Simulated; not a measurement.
# Pr2Ti2S2O5, PBE: a self-consistent calculation at fixed positions

Program: an electronic-structure code (development build), plane waves with its own PAW datasets. The cell matches entry 7110442 of the Crystallography Open Database, at 1.031 times its volume per atom.

## Input

Lengths are in Å, energies in eV and positions fractional. Keys for the starting density, mixing and convergence are left out.

```yaml
crystal:
  lattice:
    - [0.0, 3.910925, 0.0]
    - [3.910925, 0.0, 0.0]
    - [1.955462, 1.955462, -11.636794]
  atoms:
    - { symbol: Pr, position: [0.33434, 0.33434, 0.33132] }
    - { symbol: Pr, position: [0.66566, 0.66566, 0.66868] }
    - { symbol: Ti, position: [0.07796, 0.07796, 0.84408] }
    - { symbol: Ti, position: [0.92204, 0.92204, 0.15592] }
    - { symbol: S, position: [0.20301, 0.20301, 0.59398] }
    - { symbol: S, position: [0.79699, 0.79699, 0.40602] }
    - { symbol: O, position: [0.5967, 0.0967, 0.8066] }
    - { symbol: O, position: [0.0967, 0.5967, 0.8066] }
    - { symbol: O, position: [0.4033, 0.9033, 0.1934] }
    - { symbol: O, position: [0.9033, 0.4033, 0.1934] }
    - { symbol: O, position: [0.0, 0.0, 0.0] }
kpoints:
  mp_grid: { grid: [5, 5, 2], shift: [0.5, 0.5, 0.0] }
magnetization:
  spin_polarized: false
scf:
  occupations: { method: gaussian, width: 0.0386 }
  lower_state_search: "off"
hamiltonian:
  pseudopotentials: { kind: paw }
  xc: pbe
basis:
  ecutwfc: 420
```

## Result

- Free energy: -23527.2658 eV per cell, -2138.8423 eV per atom (its zero depends on the PAW datasets)
- Energy extrapolated to zero smearing: -23527.2432 eV per cell
- Valence electrons: 92
- k-points at the start of the run: 18
- Spin: not polarised

Electrons near each atom are the smooth valence density's integral over a sphere (radii in Å: Pr 1.40, Ti 1.40, S 1.32, O 0.95). The spheres may overlap, only waves up to 11 Å⁻¹ are summed, and the values aren't ionic charges.

| Atom | Electrons |
|---|---|
| Pr 1 | 10.38 |
| Pr 2 | 10.38 |
| Ti 3 | 11.70 |
| Ti 4 | 11.70 |
| S 5 | 5.40 |
| S 6 | 5.40 |
| O 7 | 5.69 |
| O 8 | 5.69 |
| O 9 | 5.69 |
| O 10 | 5.69 |
| O 11 | 5.73 |

Long-wave Fourier components of the smooth valence density, as its integral over the cell times exp(-iG·r), in electrons:

| h k l | d, Å | Re | Im |
|---|---|---|---|
| 0 0 1 | 11.637 | 5.57 | 0.00 |
| 0 0 2 | 5.818 | -25.7 | 0.00 |
| 0 0 3 | 3.879 | -12.7 | 0.00 |
| 0 1 0 | 3.857 | 14.5 | 0.00 |
| 0 1 1 | 3.857 | 14.5 | 0.00 |
| 1 0 0 | 3.857 | 14.5 | 0.00 |
| 1 0 1 | 3.857 | 14.5 | 0.00 |
| 0 1 2 | 3.492 | 14.8 | 0.00 |
| 0 1 -1 | 3.492 | 14.8 | 0.00 |
| 1 0 2 | 3.492 | 14.8 | 0.00 |
| 1 0 -1 | 3.492 | 14.8 | 0.00 |
| 0 1 3 | 2.994 | -6.46 | 0.00 |
| 0 1 -2 | 2.994 | -6.46 | 0.00 |
| 1 0 3 | 2.994 | -6.46 | 0.00 |

This state isn't known to be the ground state.
